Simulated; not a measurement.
# Al4Li9, r2SCAN: a self-consistent calculation at fixed positions

Program: an electronic-structure code (development build), plane waves with its own PAW datasets. The cell is a slab in vacuum. It was generated, and needn't be a real material.

## Input

Lengths are in Å, energies in eV and positions fractional. Keys for the starting density, mixing and convergence are left out.

```yaml
crystal:
  lattice:
    - [4.394088, 0.0, 0.0]
    - [-2.305993, 9.429154, 0.0]
    - [0.0, 0.0, 21.80637842]
  atoms:
    - { symbol: Al, position: [0.880002, 0.75785, 0.49300234] }
    - { symbol: Al, position: [0.193578, 0.279822, 0.38979421] }
    - { symbol: Al, position: [0.426405, 0.799935, 0.43119955] }
    - { symbol: Al, position: [0.636211, 0.264253, 0.45610136] }
    - { symbol: Li, position: [0.071152, 0.014323, 0.44000546] }
    - { symbol: Li, position: [0.930576, 0.95511, 0.60370056] }
    - { symbol: Li, position: [0.137005, 0.251719, 0.54474444] }
    - { symbol: Li, position: [0.303336, 0.532063, 0.47399059] }
    - { symbol: Li, position: [0.806393, 0.556362, 0.40910305] }
    - { symbol: Li, position: [0.34934, 0.724856, 0.56522735] }
    - { symbol: Li, position: [0.757434, 0.517027, 0.55658016] }
    - { symbol: Li, position: [0.478409, 0.005637, 0.51804591] }
    - { symbol: Li, position: [0.575781, 0.243939, 0.61020579] }
kpoints:
  mp_grid: { grid: [4, 2, 1], shift: [0.0, 0.0, 0.0] }
magnetization:
  spin_polarized: false
scf:
  occupations: { method: cold, width: 0.0593 }
  lower_state_search: "off"
hamiltonian:
  pseudopotentials: { kind: paw }
  xc: r2scan
efield:
  axis: 3
  dipole_correction: true
basis:
  ecutwfc: 500
```

## Result

- Free energy: -4004.0371 eV per cell, -308.0029 eV per atom (its zero depends on the PAW datasets)
- Energy extrapolated to zero smearing: -4004.0346 eV per cell
- Valence electrons: 39
- k-points at the start of the run: 6
- Spin: not polarised

Electrons near each atom are the smooth valence density's integral over a sphere (radii in Å: Al 1.40, Li 1.40). The spheres may overlap, only waves up to 11 Å⁻¹ are summed, and the values aren't ionic charges.

| Atom | Electrons |
|---|---|
| Al 1 | 2.08 |
| Al 2 | 1.83 |
| Al 3 | 1.92 |
| Al 4 | 1.93 |
| Li 5 | 2.61 |
| Li 6 | 2.37 |
| Li 7 | 2.55 |
| Li 8 | 2.66 |
| Li 9 | 2.51 |
| Li 10 | 2.58 |
| Li 11 | 2.53 |
| Li 12 | 2.64 |
| Li 13 | 2.39 |

Long-wave Fourier components of the smooth valence density, as its integral over the cell times exp(-iG·r), in electrons:

| h k l | d, Å | Re | Im |
|---|---|---|---|
| 0 0 1 | 21.806 | -34.7 | -0.17 |
| 0 0 2 | 10.903 | 23.7 | 0.18 |
| 0 1 0 | 9.429 | -0.06 | -0.62 |
| 0 1 1 | 8.655 | 0.35 | 1.59 |
| 0 1 -1 | 8.655 | -0.12 | -1.62 |
| 0 0 3 | 7.269 | -10.9 | -0.05 |
| 0 1 2 | 7.132 | -0.76 | -0.88 |
| 0 1 -2 | 7.132 | 0.27 | 3.70 |
| 0 1 3 | 5.757 | 1.04 | -0.78 |
| 0 1 -3 | 5.757 | -0.38 | -4.14 |
| 0 0 4 | 5.452 | 0.62 | 0.00 |
| 0 1 4 | 4.720 | -0.83 | 2.24 |
| 0 1 -4 | 4.720 | 0.38 | 2.51 |
| 0 2 0 | 4.715 | 0.06 | -1.23 |

This state isn't known to be the ground state.
